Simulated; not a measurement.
# Zn7TlP8Ca4, PBE: a self-consistent calculation at fixed positions

Program: an electronic-structure code (development build), plane waves with its own PAW datasets. The cell is a crystal's, with a point defect. It was generated, and needn't be a real material.

## Input

Lengths are in Å, energies in eV and positions fractional. Keys for the starting density, mixing and convergence are left out.

```yaml
crystal:
  lattice:
    - [2.102229, 3.498013, -6.846236]
    - [-4.35968, 7.068762, -0.008635]
    - [2.188323, 3.530839, 6.888456]
  atoms:
    - { symbol: Zn, position: [0.359645, 0.1635, 0.99669] }
    - { symbol: Zn, position: [0.388069, 0.671665, 0.994629] }
    - { symbol: Zn, position: [0.863672, 0.161745, 0.480906] }
    - { symbol: Zn, position: [0.82522, 0.651364, 0.461515] }
    - { symbol: Zn, position: [0.147896, 0.307091, 0.517352] }
    - { symbol: Tl, position: [0.132801, 0.830755, 0.539689] }
    - { symbol: Zn, position: [0.67138, 0.328942, 0.002199] }
    - { symbol: Zn, position: [0.665171, 0.820854, 0.031993] }
    - { symbol: P, position: [0.08134, 0.158449, 0.315604] }
    - { symbol: P, position: [0.042942, 0.69101, 0.280044] }
    - { symbol: P, position: [0.548895, 0.160953, 0.784563] }
    - { symbol: P, position: [0.518457, 0.667769, 0.768403] }
    - { symbol: P, position: [0.45847, 0.355774, 0.176953] }
    - { symbol: P, position: [0.439877, 0.840582, 0.192467] }
    - { symbol: P, position: [0.962342, 0.333245, 0.705189] }
    - { symbol: P, position: [0.982765, 0.833992, 0.703865] }
    - { symbol: Ca, position: [0.029997, 0.000134, 0.03205] }
    - { symbol: Ca, position: [0.002246, 0.492244, 0.977283] }
    - { symbol: Ca, position: [0.471222, 0.994558, 0.491112] }
    - { symbol: Ca, position: [0.463246, 0.492051, 0.476505] }
kpoints:
  mp_grid: { grid: [3, 3, 3], shift: [0.5, 0.5, 0.0] }
magnetization:
  spin_polarized: false
scf:
  occupations: { method: fermi_dirac, width: 0.0247 }
  lower_state_search: "off"
hamiltonian:
  pseudopotentials: { kind: paw }
  xc: pbe
basis:
  ecutwfc: 420
```

## Result

- Free energy: -47998.2837 eV per cell, -2399.9142 eV per atom (its zero depends on the PAW datasets)
- Energy extrapolated to zero smearing: -47998.2799 eV per cell
- Valence electrons: 177
- k-points at the start of the run: 14
- Spin: not polarised

Electrons near each atom are the smooth valence density's integral over a sphere (radii in Å: Zn 1.40, Tl 1.40, P 1.39, Ca 1.40). The spheres may overlap, only waves up to 11 Å⁻¹ are summed, and the values aren't ionic charges.

| Atom | Electrons |
|---|---|
| Zn 1 | 11.20 |
| Zn 2 | 11.40 |
| Zn 3 | 11.19 |
| Zn 4 | 11.12 |
| Zn 5 | 11.33 |
| Tl 6 | 11.76 |
| Zn 7 | 11.15 |
| Zn 8 | 11.14 |
| P 9 | 4.73 |
| P 10 | 4.56 |
| P 11 | 4.46 |
| P 12 | 4.61 |
| P 13 | 4.50 |
| P 14 | 4.62 |
| P 15 | 4.53 |
| P 16 | 4.83 |
| Ca 17 | 8.50 |
| Ca 18 | 8.42 |
| Ca 19 | 8.53 |
| Ca 20 | 8.45 |

Long-wave Fourier components of the smooth valence density, as its integral over the cell times exp(-iG·r), in electrons:

| h k l | d, Å | Re | Im |
|---|---|---|---|
| 0 1 0 | 7.404 | 1.70 | -0.17 |
| 1 0 -1 | 6.867 | -27.2 | 1.82 |
| 0 0 1 | 6.509 | 0.16 | -3.25 |
| 1 0 0 | 6.440 | 0.09 | -3.18 |
| 0 1 1 | 6.283 | 0.36 | -0.04 |
| 1 1 0 | 6.258 | 1.12 | -8.77 |
| 1 1 -1 | 5.055 | 1.00 | -1.96 |
| 1 -1 -1 | 5.015 | -3.66 | 5.12 |
| 0 1 -1 | 4.139 | -3.32 | 3.39 |
| 1 1 1 | 4.113 | -0.44 | 1.39 |
| 1 -1 0 | 4.111 | 5.10 | -0.90 |
| 1 2 0 | 3.970 | -0.19 | -0.20 |
| 0 2 1 | 3.967 | -4.39 | 1.59 |
| 1 0 -2 | 3.907 | 3.85 | 1.52 |

This state isn't known to be the ground state.
